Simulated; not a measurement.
# Br4Be2, PBE: a self-consistent calculation at fixed positions

Program: an electronic-structure code (development build), plane waves with its own PAW datasets. The cell is strained, with displaced atoms. It was generated, and needn't be a real material.

## Input

Lengths are in Å, energies in eV and positions fractional. Keys for the starting density, mixing and convergence are left out.

```yaml
crystal:
  lattice:
    - [-0.023395, 0.013551, 5.566984]
    - [5.539905, 0.042824, -0.023504]
    - [2.821656, 5.210799, -2.782526]
  atoms:
    - { symbol: Br, position: [0.166138, 0.027268, 0.280363] }
    - { symbol: Br, position: [0.867101, 0.89506, 0.785172] }
    - { symbol: Br, position: [0.400416, 0.364781, 0.74192] }
    - { symbol: Br, position: [0.609397, 0.675798, 0.213967] }
    - { symbol: Be, position: [0.275586, 0.96496, 0.022776] }
    - { symbol: Be, position: [0.764528, 0.030695, 0.976468] }
kpoints:
  mp_grid: { grid: [4, 4, 4], shift: [0.0, 0.0, 0.5] }
magnetization:
  spin_polarized: false
scf:
  occupations: { method: fermi_dirac, width: 0.015 }
  lower_state_search: "off"
hamiltonian:
  pseudopotentials: { kind: paw }
  xc: pbe
basis:
  ecutwfc: 420
```

## Result

- Free energy: -11323.6550 eV per cell, -1887.2758 eV per atom (its zero depends on the PAW datasets)
- Energy extrapolated to zero smearing: -11323.6550 eV per cell
- Valence electrons: 32
- k-points at the start of the run: 32
- Spin: not polarised

Electrons near each atom are the smooth valence density's integral over a sphere (radii in Å: Br 1.40, Be 1.31). The spheres may overlap, only waves up to 11 Å⁻¹ are summed, and the values aren't ionic charges.

| Atom | Electrons |
|---|---|
| Br 1 | 6.16 |
| Br 2 | 6.23 |
| Br 3 | 6.11 |
| Br 4 | 6.23 |
| Be 5 | 2.22 |
| Be 6 | 2.31 |

Long-wave Fourier components of the smooth valence density, as its integral over the cell times exp(-iG·r), in electrons:

| h k l | d, Å | Re | Im |
|---|---|---|---|
| 0 0 1 | 5.196 | 3.52 | 0.07 |
| 0 1 1 | 4.920 | 6.21 | -0.01 |
| 1 0 0 | 4.917 | -2.19 | -0.38 |
| 1 0 -1 | 4.897 | 1.70 | 1.98 |
| 0 1 0 | 4.857 | 5.49 | 2.91 |
| 1 -1 -1 | 3.943 | 2.14 | -0.51 |
| 1 1 0 | 3.910 | 1.54 | 0.35 |
| 1 -1 -2 | 3.152 | -11.2 | 0.75 |
| 1 1 1 | 3.146 | -12.3 | 0.55 |
| 1 -1 0 | 3.130 | 10.6 | -1.15 |
| 1 1 -1 | 3.103 | 11.7 | 0.19 |
| 0 1 2 | 2.958 | -0.48 | 1.47 |
| 1 0 1 | 2.947 | -1.51 | 1.67 |
| 1 0 -2 | 2.934 | 0.87 | -2.00 |

This state isn't known to be the ground state.
